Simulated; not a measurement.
# Cl6FeNi, BLYP: a self-consistent calculation at fixed positions

Program: an electronic-structure code (development build), plane waves with its own PAW datasets. The cell is a known structure type with other elements put in, at an estimated volume. It was generated, and needn't be a real material.

## Input

Lengths are in Å, energies in eV and positions fractional. Keys for the starting density, mixing and convergence are left out.

```yaml
crystal:
  lattice:
    - [6.32717046, 0.0, 0.0]
    - [-3.16358573, 5.47949779, 0.0]
    - [-3.16358573, 1.82649893, 5.62802397]
  atoms:
    - { symbol: Cl, position: [0.421, 0.981, 0.249] }
    - { symbol: Cl, position: [0.019, 0.191, 0.249] }
    - { symbol: Cl, position: [0.809, 0.579, 0.249] }
    - { symbol: Cl, position: [0.579, 0.019, 0.751] }
    - { symbol: Cl, position: [0.981, 0.809, 0.751] }
    - { symbol: Cl, position: [0.191, 0.421, 0.751] }
    - { symbol: Fe, position: [0.5, 0.5, 0.5] }
    - { symbol: Ni, position: [0.0, 0.0, 0.0] }
kpoints:
  mp_grid: { grid: [4, 4, 3], shift: [0.0, 0.0, 0.0] }
magnetization:
  spin_polarized: false
scf:
  occupations: { method: gaussian, width: 0.2359 }
  lower_state_search: "off"
hamiltonian:
  pseudopotentials: { kind: paw }
  xc: blyp
basis:
  ecutwfc: 420
```

## Result

- Free energy: -16843.9838 eV per cell, -2105.4980 eV per atom (its zero depends on the PAW datasets)
- Energy extrapolated to zero smearing: -16843.8240 eV per cell
- Valence electrons: 76
- k-points at the start of the run: 26
- Spin: not polarised

Electrons near each atom are the smooth valence density's integral over a sphere (radii in Å: Cl 1.28, Fe 1.40, Ni 1.38). The spheres may overlap, only waves up to 11 Å⁻¹ are summed, and the values aren't ionic charges.

| Atom | Electrons |
|---|---|
| Cl 1 | 6.05 |
| Cl 2 | 6.05 |
| Cl 3 | 6.05 |
| Cl 4 | 6.05 |
| Cl 5 | 6.05 |
| Cl 6 | 6.05 |
| Fe 7 | 14.61 |
| Ni 8 | 17.28 |

Long-wave Fourier components of the smooth valence density, as its integral over the cell times exp(-iG·r), in electrons:

| h k l | d, Å | Re | Im |
|---|---|---|---|
| 0 0 1 | 5.628 | 2.43 | 0.00 |
| 0 1 0 | 5.212 | 7.43 | 0.00 |
| 1 0 0 | 5.212 | 7.43 | 0.00 |
| 1 -1 -1 | 5.212 | 7.43 | 0.00 |
| 0 1 1 | 4.596 | 25.4 | 0.00 |
| 1 0 -1 | 4.596 | 25.4 | 0.00 |
| 1 -1 0 | 4.596 | 25.4 | 0.00 |
| 0 1 -1 | 3.344 | 28.5 | 0.00 |
| 1 0 1 | 3.344 | 28.5 | 0.00 |
| 1 -1 -2 | 3.344 | 28.5 | 0.00 |
| 1 -2 -1 | 3.164 | 15.4 | 0.00 |
| 2 -1 -1 | 3.164 | 15.4 | 0.00 |
| 1 1 0 | 3.164 | 15.4 | 0.00 |
| 0 1 2 | 2.875 | -1.13 | 0.00 |

This state isn't known to be the ground state.
